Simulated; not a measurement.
# Zr2Au2Na2, r2SCAN: a self-consistent calculation at fixed positions

Program: an electronic-structure code (development build), plane waves with its own PAW datasets. The cell is a known structure type with other elements put in, at an estimated volume. It was generated, and needn't be a real material.

## Input

Lengths are in Å, energies in eV and positions fractional. Keys for the starting density, mixing and convergence are left out.

```yaml
crystal:
  lattice:
    - [4.219353, 0.0, 0.0]
    - [-2.109677, 3.654069, 0.0]
    - [0.0, 0.0, 7.837261]
  atoms:
    - { symbol: Zr, position: [0.3333, 0.6667, 0.75] }
    - { symbol: Zr, position: [0.6666, 0.3333, 0.25] }
    - { symbol: Au, position: [0.3333, 0.6667, 0.25] }
    - { symbol: Au, position: [0.6666, 0.3333, 0.75] }
    - { symbol: Na, position: [0.0, 0.0, 0.0] }
    - { symbol: Na, position: [0.0, 0.0, 0.5] }
kpoints:
  mp_grid: { grid: [5, 5, 3], shift: [0.0, 0.0, 0.0] }
magnetization:
  spin_polarized: false
scf:
  occupations: { method: gaussian, width: 0.1043 }
  lower_state_search: "off"
hamiltonian:
  pseudopotentials: { kind: paw }
  xc: r2scan
basis:
  ecutwfc: 500
```

## Result

- Free energy: -37691.3219 eV per cell, -6281.8870 eV per atom (its zero depends on the PAW datasets)
- Energy extrapolated to zero smearing: -37691.3130 eV per cell
- Valence electrons: 80
- k-points at the start of the run: 18
- Spin: not polarised

Electrons near each atom are the smooth valence density's integral over a sphere (radii in Å: Zr 1.40, Au 1.40, Na 1.40). The spheres may overlap, only waves up to 11 Å⁻¹ are summed, and the values aren't ionic charges.

| Atom | Electrons |
|---|---|
| Zr 1 | 10.38 |
| Zr 2 | 10.38 |
| Au 3 | 18.35 |
| Au 4 | 18.35 |
| Na 5 | 8.51 |
| Na 6 | 8.51 |

Long-wave Fourier components of the smooth valence density, as its integral over the cell times exp(-iG·r), in electrons:

| h k l | d, Å | Re | Im |
|---|---|---|---|
| 0 0 2 | 3.919 | -29.0 | 0.00 |
| 0 1 0 | 3.654 | -6.29 | 0.00 |
| 1 0 0 | 3.654 | -6.30 | -0.01 |
| 1 -1 0 | 3.654 | -6.30 | -0.01 |
| 0 1 1 | 3.312 | 10.8 | 0.00 |
| 0 1 -1 | 3.312 | -10.8 | 0.00 |
| 1 0 1 | 3.312 | -10.8 | 0.00 |
| 1 0 -1 | 3.312 | 10.8 | 0.00 |
| 1 -1 1 | 3.312 | 10.8 | 0.00 |
| 1 -1 -1 | 3.312 | -10.8 | 0.00 |
| 0 1 2 | 2.672 | 28.1 | 0.00 |
| 0 1 -2 | 2.672 | 28.1 | 0.00 |
| 1 0 2 | 2.672 | 28.1 | 0.00 |
| 1 0 -2 | 2.672 | 28.1 | 0.00 |

This state isn't known to be the ground state.
